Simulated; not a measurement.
# Sr3Cr2O8, LDA: a self-consistent calculation at fixed positions

Program: an electronic-structure code (development build), plane waves with its own PAW datasets. The cell is a slab in vacuum. It was generated, and needn't be a real material.

## Input

Lengths are in Å, energies in eV and positions fractional. Keys for the starting density, mixing and convergence are left out.

```yaml
crystal:
  lattice:
    - [7.183395, 0.0, 0.0]
    - [-1.916417, -5.290049, 0.0]
    - [0.0, 0.0, 16.043532]
  atoms:
    - { symbol: Sr, position: [0.964537, 0.133702, 0.087025] }
    - { symbol: Sr, position: [0.516199, 0.432527, 0.134265] }
    - { symbol: Sr, position: [0.369153, 0.808055, 0.029483] }
    - { symbol: Cr, position: [0.131014, 0.707642, 0.208435], spin: 3.0 }
    - { symbol: Cr, position: [0.655392, 0.989315, 0.262091], spin: -3.0 }
    - { symbol: O, position: [0.851678, 0.593057, 0.188485] }
    - { symbol: O, position: [0.879815, 0.122371, 0.288752] }
    - { symbol: O, position: [0.691099, 0.206722, 0.004379] }
    - { symbol: O, position: [0.69728, 0.762567, 0.015979] }
    - { symbol: O, position: [0.592777, 0.93252, 0.142485] }
    - { symbol: O, position: [0.221768, 0.009117, 0.159737] }
    - { symbol: O, position: [0.306892, 0.283118, 0.023142] }
    - { symbol: O, position: [0.203682, 0.478204, 0.179032] }
kpoints:
  mp_grid: { grid: [3, 4, 1], shift: [0.0, 0.5, 0.0] }
magnetization:
  spin_polarized: true
scf:
  occupations: { method: fermi_dirac }
hamiltonian:
  pseudopotentials: { kind: paw }
  xc: lda
basis:
  ecutwfc: 420
```

## Result

- Free energy: -21415.6523 eV per cell, -1647.3579 eV per atom (its zero depends on the PAW datasets)
- Energy extrapolated to zero smearing: -21415.4899 eV per cell
- Valence electrons: 106
- k-points at the start of the run: 6
- Spin: collinear
- Total spin moment of the cell: about 1.2 μB

Electrons near each atom are the smooth valence density's integral over a sphere (radii in Å: Sr 1.40, Cr 1.40, O 0.95). The spheres may overlap, only waves up to 11 Å⁻¹ are summed, and the values aren't ionic charges. The spin moments are the program's own, from other spheres that don't overlap.

| Atom | Electrons | Spin moment, μB |
|---|---|---|
| Sr 1 | 8.06 | 0.00 |
| Sr 2 | 8.16 | 0.00 |
| Sr 3 | 8.06 | -0.01 |
| Cr 4 | 14.75 | 0.93 |
| Cr 5 | 14.17 | -1.71 |
| O 6 | 5.47 | -0.02 |
| O 7 | 5.64 | 0.12 |
| O 8 | 5.27 | 1.08 |
| O 9 | 5.32 | 0.95 |
| O 10 | 5.53 | 0.18 |
| O 11 | 5.58 | -0.02 |
| O 12 | 5.45 | 0.40 |
| O 13 | 5.71 | -0.03 |

Long-wave Fourier components of the smooth valence density, as its integral over the cell times exp(-iG·r), in electrons:

| h k l | d, Å | Re | Im |
|---|---|---|---|
| 0 0 1 | 16.044 | 54.8 | -68.8 |
| 0 0 2 | 8.022 | -12.4 | -44.0 |
| 1 0 0 | 6.754 | -4.76 | 4.04 |
| 1 0 1 | 6.225 | -6.16 | -7.52 |
| 1 0 -1 | 6.225 | -11.4 | -0.24 |
| 0 0 3 | 5.348 | -7.51 | 4.34 |
| 0 1 0 | 5.290 | 14.7 | 5.44 |
| 1 0 2 | 5.167 | -23.5 | -1.96 |
| 1 0 -2 | 5.167 | -2.48 | -3.60 |
| 1 -1 0 | 5.090 | -10.3 | 15.6 |
| 0 1 1 | 5.024 | 9.91 | -9.39 |
| 0 1 -1 | 5.024 | -5.12 | 10.4 |
| 1 -1 1 | 4.852 | 12.0 | 14.5 |
| 1 -1 -1 | 4.852 | -8.24 | -8.31 |

This state isn't known to be the ground state.
